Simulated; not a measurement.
# Sn2Se8Ni4Sr2, PBE: a self-consistent calculation at fixed positions

Program: an electronic-structure code (development build), plane waves with its own PAW datasets. The cell is a known structure type with other elements put in, then strained and with its atoms displaced. It was generated, and needn't be a real material.

## Input

Lengths are in Å, energies in eV and positions fractional. Keys for the starting density, mixing and convergence are left out.

```yaml
crystal:
  lattice:
    - [-10.233107, 0.100051, -0.267476]
    - [0.131477, -5.636593, 3.322502]
    - [0.030633, 5.465526, 3.038009]
  atoms:
    - { symbol: Sn, position: [0.752112, 0.437073, 0.728835] }
    - { symbol: Sn, position: [0.247404, 0.744071, 0.450095] }
    - { symbol: Se, position: [0.764979, 0.105784, 0.330188] }
    - { symbol: Se, position: [0.238191, 0.322625, 0.10614] }
    - { symbol: Se, position: [0.742114, 0.799809, 0.689218] }
    - { symbol: Se, position: [0.251453, 0.669569, 0.810257] }
    - { symbol: Se, position: [0.927096, 0.489899, 0.976807] }
    - { symbol: Se, position: [0.075031, 0.983074, 0.485308] }
    - { symbol: Se, position: [0.558739, 0.47708, 0.992298] }
    - { symbol: Se, position: [0.432386, 0.995533, 0.51435] }
    - { symbol: Ni, position: [0.86808, 0.80317, 0.382597] }
    - { symbol: Ni, position: [0.127926, 0.382237, 0.81115] }
    - { symbol: Ni, position: [0.632902, 0.792811, 0.358664] }
    - { symbol: Ni, position: [0.367461, 0.374318, 0.785889] }
    - { symbol: Sr, position: [0.9971, 0.000143, 0.992988] }
    - { symbol: Sr, position: [0.499458, 0.990493, 0.006542] }
kpoints:
  mp_grid: { grid: [2, 3, 4], shift: [0.0, 0.0, 0.0] }
magnetization:
  spin_polarized: false
scf:
  occupations: { method: fermi_dirac }
  lower_state_search: "off"
hamiltonian:
  pseudopotentials: { kind: paw }
  xc: pbe
basis:
  ecutwfc: 420
```

## Result

- Free energy: -86255.7065 eV per cell, -5390.9817 eV per atom (its zero depends on the PAW datasets)
- Energy extrapolated to zero smearing: -86255.5412 eV per cell
- Valence electrons: 248
- k-points at the start of the run: 14
- Spin: not polarised

Electrons near each atom are the smooth valence density's integral over a sphere (radii in Å: Sn 1.40, Se 1.40, Ni 1.38, Sr 1.40). The spheres may overlap, only waves up to 11 Å⁻¹ are summed, and the values aren't ionic charges.

| Atom | Electrons |
|---|---|
| Sn 1 | 12.69 |
| Sn 2 | 12.62 |
| Se 3 | 15.27 |
| Se 4 | 15.19 |
| Se 5 | 15.28 |
| Se 6 | 15.36 |
| Se 7 | 15.40 |
| Se 8 | 15.33 |
| Se 9 | 15.32 |
| Se 10 | 15.32 |
| Ni 11 | 17.83 |
| Ni 12 | 17.99 |
| Ni 13 | 17.85 |
| Ni 14 | 17.98 |
| Sr 15 | 8.03 |
| Sr 16 | 8.03 |

Long-wave Fourier components of the smooth valence density, as its integral over the cell times exp(-iG·r), in electrons:

| h k l | d, Å | Re | Im |
|---|---|---|---|
| 1 0 0 | 10.222 | 1.67 | -0.55 |
| 0 1 0 | 5.636 | -7.47 | 19.6 |
| 0 1 -1 | 5.545 | -80.6 | 1.70 |
| 0 0 1 | 5.390 | -6.01 | 22.9 |
| 2 0 0 | 5.111 | -32.1 | 0.49 |
| 1 -1 0 | 5.052 | 27.2 | 20.0 |
| 1 -1 1 | 4.909 | 7.50 | 0.16 |
| 1 1 -1 | 4.840 | -7.63 | 2.80 |
| 1 0 -1 | 4.838 | -27.1 | -16.8 |
| 1 1 0 | 4.827 | -26.2 | 18.3 |
| 1 0 1 | 4.700 | 27.8 | -20.7 |
| 2 -1 0 | 3.892 | 16.5 | 13.2 |
| 2 -1 1 | 3.790 | -26.6 | 2.66 |
| 2 0 -1 | 3.775 | 24.4 | 6.03 |

This state isn't known to be the ground state.
